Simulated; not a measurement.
# Si2LuPt2, r2SCAN: a self-consistent calculation at fixed positions

Program: an electronic-structure code (development build), plane waves with its own PAW datasets. The cell is strained, with displaced atoms. It was generated, and needn't be a real material.

## Input

Lengths are in Å, energies in eV and positions fractional. Keys for the starting density, mixing and convergence are left out.

```yaml
crystal:
  lattice:
    - [-0.016161, 4.075219, 0.018395]
    - [4.057398, -0.016161, 0.019372]
    - [1.997112, 2.007208, -4.900996]
  atoms:
    - { symbol: Si, position: [0.298661, 0.385353, 0.299781] }
    - { symbol: Si, position: [0.564392, 0.578257, 0.769745] }
    - { symbol: Lu, position: [0.993188, 0.023991, 0.008108] }
    - { symbol: Pt, position: [0.752392, 0.261372, 0.500371] }
    - { symbol: Pt, position: [0.282251, 0.657543, 0.51938] }
kpoints:
  mp_grid: { grid: [5, 5, 4], shift: [0.5, 0.5, 0.0] }
magnetization:
  spin_polarized: false
scf:
  occupations: { method: fermi_dirac }
  lower_state_search: "off"
hamiltonian:
  pseudopotentials: { kind: paw }
  xc: r2scan
basis:
  ecutwfc: 500
```

## Result

- Free energy: -41095.8423 eV per cell, -8219.1685 eV per atom (its zero depends on the PAW datasets)
- Energy extrapolated to zero smearing: -41095.8142 eV per cell
- Valence electrons: 69
- k-points at the start of the run: 51
- Spin: not polarised

Electrons near each atom are the smooth valence density's integral over a sphere (radii in Å: Si 1.40, Lu 1.40, Pt 1.40). The spheres may overlap, only waves up to 11 Å⁻¹ are summed, and the values aren't ionic charges.

| Atom | Electrons |
|---|---|
| Si 1 | 5.42 |
| Si 2 | 4.40 |
| Lu 3 | 22.83 |
| Pt 4 | 17.70 |
| Pt 5 | 17.93 |

Long-wave Fourier components of the smooth valence density, as its integral over the cell times exp(-iG·r), in electrons:

| h k l | d, Å | Re | Im |
|---|---|---|---|
| 0 0 1 | 4.920 | -8.69 | 0.83 |
| 1 0 0 | 3.777 | 14.6 | 0.06 |
| 0 1 0 | 3.764 | 7.96 | -5.38 |
| 1 0 1 | 3.753 | 20.7 | -1.36 |
| 0 1 1 | 3.738 | 23.8 | -2.38 |
| 1 -1 0 | 2.887 | 0.28 | 10.8 |
| 1 1 1 | 2.864 | -2.35 | -3.75 |
| 1 0 -1 | 2.566 | 16.8 | 2.07 |
| 0 1 -1 | 2.563 | 22.8 | 0.84 |
| 1 0 2 | 2.544 | 12.6 | -0.03 |
| 0 1 2 | 2.539 | 12.2 | -4.71 |
| 1 -1 1 | 2.490 | 29.4 | -4.46 |
| 1 -1 -1 | 2.489 | 30.2 | -1.62 |
| 1 1 0 | 2.489 | 32.3 | 0.95 |

This state isn't known to be the ground state.
